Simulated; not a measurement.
# PdTe2Se6, PBE: a self-consistent calculation at fixed positions

Program: an electronic-structure code (development build), plane waves with its own PAW datasets. The cell is a known structure type with other elements put in, at an estimated volume. It was generated, and needn't be a real material.

## Input

Lengths are in Å, energies in eV and positions fractional. Keys for the starting density, mixing and convergence are left out.

```yaml
crystal:
  lattice:
    - [-3.921688, 3.921688, 4.032091]
    - [3.921688, -3.921688, 4.032091]
    - [3.921688, 3.921688, -4.032091]
  atoms:
    - { symbol: Pd, position: [0.0, 0.0, 0.0] }
    - { symbol: Te, position: [0.75, 0.25, 0.5] }
    - { symbol: Te, position: [0.25, 0.75, 0.5] }
    - { symbol: Se, position: [0.79379, 0.79379, 0.58758] }
    - { symbol: Se, position: [0.79379, 0.20621, 0.0] }
    - { symbol: Se, position: [0.20621, 0.20621, 0.41242] }
    - { symbol: Se, position: [0.20621, 0.79379, 0.0] }
    - { symbol: Se, position: [0.65006, 0.65006, 0.0] }
    - { symbol: Se, position: [0.34994, 0.34994, 0.0] }
kpoints:
  mp_grid: { grid: [3, 3, 3], shift: [0.0, 0.0, 0.0] }
magnetization:
  spin_polarized: false
scf:
  occupations: { method: fermi_dirac }
  lower_state_search: "off"
hamiltonian:
  pseudopotentials: { kind: paw }
  xc: pbe
basis:
  ecutwfc: 420
```

## Result

- Free energy: -53742.8822 eV per cell, -5971.4314 eV per atom (its zero depends on the PAW datasets)
- Energy extrapolated to zero smearing: -53742.7246 eV per cell
- Valence electrons: 146
- k-points at the start of the run: 6
- Spin: not polarised

Electrons near each atom are the smooth valence density's integral over a sphere (radii in Å: Pd 1.40, Te 1.40, Se 1.40). The spheres may overlap, only waves up to 11 Å⁻¹ are summed, and the values aren't ionic charges.

| Atom | Electrons |
|---|---|
| Pd 1 | 17.87 |
| Te 2 | 13.69 |
| Te 3 | 13.69 |
| Se 4 | 14.82 |
| Se 5 | 14.82 |
| Se 6 | 14.82 |
| Se 7 | 14.82 |
| Se 8 | 14.72 |
| Se 9 | 14.72 |

Long-wave Fourier components of the smooth valence density, as its integral over the cell times exp(-iG·r), in electrons:

| h k l | d, Å | Re | Im |
|---|---|---|---|
| 0 1 0 | 5.622 | 14.4 | 0.00 |
| 0 1 -1 | 5.622 | 14.4 | 0.00 |
| 1 0 0 | 5.622 | 14.4 | 0.00 |
| 1 0 -1 | 5.622 | 14.4 | 0.00 |
| 0 0 1 | 5.546 | 21.3 | 0.00 |
| 1 -1 0 | 5.546 | 21.3 | 0.00 |
| 1 1 -1 | 4.032 | 33.6 | 0.00 |
| 1 -1 1 | 3.922 | 18.5 | 0.00 |
| 1 -1 -1 | 3.922 | 18.5 | 0.00 |
| 0 2 -1 | 3.261 | 28.5 | 0.00 |
| 1 1 0 | 3.261 | 28.5 | 0.00 |
| 1 1 -2 | 3.261 | 28.5 | 0.00 |
| 2 0 -1 | 3.261 | 28.5 | 0.00 |
| 2 -1 -1 | 3.217 | -11.5 | 0.00 |

This state isn't known to be the ground state.
